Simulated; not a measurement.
# Ni16Te16, r2SCAN: a self-consistent calculation at fixed positions

Program: an electronic-structure code (development build), plane waves with its own PAW datasets. The cell is a crystal's, with a point defect. It was generated, and needn't be a real material.

## Input

Lengths are in Å, energies in eV and positions fractional. Keys for the starting density, mixing and convergence are left out.

```yaml
crystal:
  lattice:
    - [6.086064, 3.578227, -5.581983]
    - [-4.20138, 7.283865, 5.503889]
    - [5.67444, 3.576103, 5.124294]
  atoms:
    - { symbol: Ni, position: [0.004039, 0.999632, 0.000399] }
    - { symbol: Ni, position: [0.499252, 0.99876, 0.4939] }
    - { symbol: Ni, position: [0.7435, 0.498896, 0.251564] }
    - { symbol: Ni, position: [0.250721, 0.497492, 0.74336] }
    - { symbol: Ni, position: [0.123293, 0.748116, 0.379533] }
    - { symbol: Ni, position: [0.628424, 0.752909, 0.870165] }
    - { symbol: Ni, position: [0.376426, 0.2484, 0.127844] }
    - { symbol: Ni, position: [0.873424, 0.249042, 0.624491] }
    - { symbol: Te, position: [0.746173, 0.000227, 0.250764] }
    - { symbol: Ni, position: [0.246809, 0.9971, 0.7505] }
    - { symbol: Ni, position: [0.999051, 0.50149, 0.00566] }
    - { symbol: Ni, position: [0.493718, 0.503629, 0.504694] }
    - { symbol: Ni, position: [0.375309, 0.750943, 0.124738] }
    - { symbol: Ni, position: [0.875103, 0.751927, 0.624544] }
    - { symbol: Ni, position: [0.127758, 0.247635, 0.377398] }
    - { symbol: Ni, position: [0.622328, 0.251306, 0.877748] }
    - { symbol: Te, position: [0.088418, 0.257687, 0.071503] }
    - { symbol: Te, position: [0.5833, 0.24277, 0.584154] }
    - { symbol: Te, position: [0.83234, 0.753917, 0.337909] }
    - { symbol: Te, position: [0.332468, 0.745947, 0.833415] }
    - { symbol: Te, position: [0.205965, 0.999243, 0.457394] }
    - { symbol: Te, position: [0.713312, 0.000104, 0.965176] }
    - { symbol: Te, position: [0.463991, 0.500861, 0.206905] }
    - { symbol: Te, position: [0.96731, 0.503383, 0.701372] }
    - { symbol: Te, position: [0.042571, 0.500325, 0.30021] }
    - { symbol: Te, position: [0.546279, 0.504104, 0.782659] }
    - { symbol: Te, position: [0.297742, 0.005195, 0.043176] }
    - { symbol: Te, position: [0.79092, 0.998513, 0.543542] }
    - { symbol: Te, position: [0.661233, 0.244404, 0.174202] }
    - { symbol: Te, position: [0.166444, 0.244481, 0.673782] }
    - { symbol: Ni, position: [0.419102, 0.748014, 0.408345] }
    - { symbol: Te, position: [0.91596, 0.746405, 0.91766] }
kpoints:
  mp_grid: { grid: [3, 2, 3], shift: [0.5, 0.0, 0.0] }
magnetization:
  spin_polarized: false
scf:
  occupations: { method: fermi_dirac, width: 0.0143 }
  lower_state_search: "off"
hamiltonian:
  pseudopotentials: { kind: paw }
  xc: r2scan
basis:
  ecutwfc: 500
```

## Result

- Free energy: -205438.8611 eV per cell, -6419.9644 eV per atom (its zero depends on the PAW datasets)
- Energy extrapolated to zero smearing: -205438.8520 eV per cell
- Valence electrons: 544
- k-points at the start of the run: 10
- Spin: not polarised

Electrons near each atom are the smooth valence density's integral over a sphere (radii in Å: Ni 1.38, Te 1.40). The spheres may overlap, only waves up to 11 Å⁻¹ are summed, and the values aren't ionic charges.

| Atom | Electrons |
|---|---|
| Ni 1 | 17.74 |
| Ni 2 | 17.70 |
| Ni 3 | 17.62 |
| Ni 4 | 17.62 |
| Ni 5 | 17.61 |
| Ni 6 | 17.65 |
| Ni 7 | 17.65 |
| Ni 8 | 17.63 |
| Te 9 | 14.53 |
| Ni 10 | 17.63 |
| Ni 11 | 17.60 |
| Ni 12 | 17.64 |
| Ni 13 | 17.54 |
| Ni 14 | 17.71 |
| Ni 15 | 17.60 |
| Ni 16 | 17.63 |
| Te 17 | 14.20 |
| Te 18 | 14.13 |
| Te 19 | 14.21 |
| Te 20 | 14.12 |
| Te 21 | 14.16 |
| Te 22 | 14.27 |
| Te 23 | 14.14 |
| Te 24 | 14.14 |
| Te 25 | 14.13 |
| Te 26 | 14.16 |
| Te 27 | 14.13 |
| Te 28 | 14.26 |
| Te 29 | 14.25 |
| Te 30 | 14.17 |
| Ni 31 | 17.30 |
| Te 32 | 14.17 |

Long-wave Fourier components of the smooth valence density, as the integral over the cell of the density times exp(-iG·r), in electrons:

| h k l | d, Å | Re | Im |
|---|---|---|---|
| 0 1 0 | 8.296 | -1.43 | 3.80 |
| 1 -1 0 | 7.729 | 0.30 | 0.09 |
| 1 0 0 | 7.712 | -3.98 | -4.97 |
| 0 1 1 | 7.501 | 2.59 | -2.81 |
| 0 0 1 | 7.164 | -5.40 | 1.02 |
| 1 0 1 | 6.864 | -0.98 | 6.29 |
| 1 1 1 | 5.414 | -6.61 | 0.78 |
| 1 -1 -1 | 5.341 | 4.71 | -8.14 |
| 1 -1 1 | 5.171 | -1.21 | 0.26 |
| 0 2 1 | 4.708 | 1.46 | 4.76 |
| 1 -2 0 | 4.676 | 4.44 | -4.73 |
| 1 1 0 | 4.665 | -0.20 | -3.85 |
| 1 -2 -1 | 4.574 | -0.94 | 5.44 |
| 0 1 -1 | 4.461 | -0.21 | -6.97 |

This state isn't known to be the ground state. Spin polarisation was switched off, and a magnetic state may lie much lower.
